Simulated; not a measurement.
# Pb, PBE0: a self-consistent calculation at fixed positions

Program: an electronic-structure code (development build), plane waves with its own PAW datasets. The cell is a known structure type with other elements put in, then strained and with its atoms displaced. It was generated, and needn't be a real material.

## Input

Lengths are in Å, energies in eV and positions fractional. Keys for the starting density, mixing and convergence are left out.

```yaml
crystal:
  lattice:
    - [-2.135805, 2.216878, 1.796609]
    - [2.132556, -2.149917, 1.711504]
    - [2.115749, 2.129861, -1.715442]
  atoms:
    - { symbol: Pb, position: [0.059952, 0.150225, 0.923026] }
kpoints:
  mp_grid: { grid: [4, 4, 4], shift: [0, 0, 0] }
magnetization:
  spin_polarized: false
scf:
  occupations: { method: fermi_dirac }
hamiltonian:
  pseudopotentials: { kind: paw }
  xc: pbe0
basis:
  ecutwfc: 420
```

## Result

The hybrid ran on the mesh above. Its free energy and density were then corrected to a 6×7×6 mesh, by adding the change that a PBE run showed between the two meshes.

- Free energy: -11906.9041 eV per cell, -11906.9041 eV per atom (its zero depends on the PAW datasets)
- Valence electrons: 14
- k-points at the start of the run: 36
- Spin: not polarised

Electrons near each atom are the smooth valence density's integral over a sphere (radii in Å: Pb 1.40). The spheres may overlap, only waves up to 11 Å⁻¹ are summed, and the values aren't ionic charges.

| Atom | Electrons |
|---|---|
| Pb 1 | 11.92 |

Long-wave Fourier components of the smooth valence density, as its integral over the cell times exp(-iG·r), in electrons:

| h k l | d, Å | Re | Im |
|---|---|---|---|
| 1 -1 0 | 3.051 | 6.39 | 4.07 |
| 0 0 1 | 3.023 | 6.64 | 3.49 |
| 1 0 0 | 2.780 | 6.38 | -2.52 |
| 1 0 -1 | 2.706 | 4.32 | -5.02 |
| 0 1 0 | 2.702 | 3.89 | -5.37 |
| 0 1 -1 | 2.679 | 0.94 | -6.48 |
| 1 -1 1 | 2.172 | 2.44 | 4.26 |
| 1 -1 -1 | 2.124 | 4.72 | 0.40 |
| 1 1 -1 | 1.753 | -0.77 | -3.24 |
| 2 -1 0 | 1.724 | 3.16 | 0.61 |
| 1 0 1 | 1.712 | 3.15 | 0.34 |
| 2 -1 -1 | 1.694 | 2.95 | -0.89 |
| 0 1 1 | 1.682 | 2.72 | -1.35 |
| 1 -2 1 | 1.674 | -1.24 | 2.74 |

This state isn't known to be the ground state.
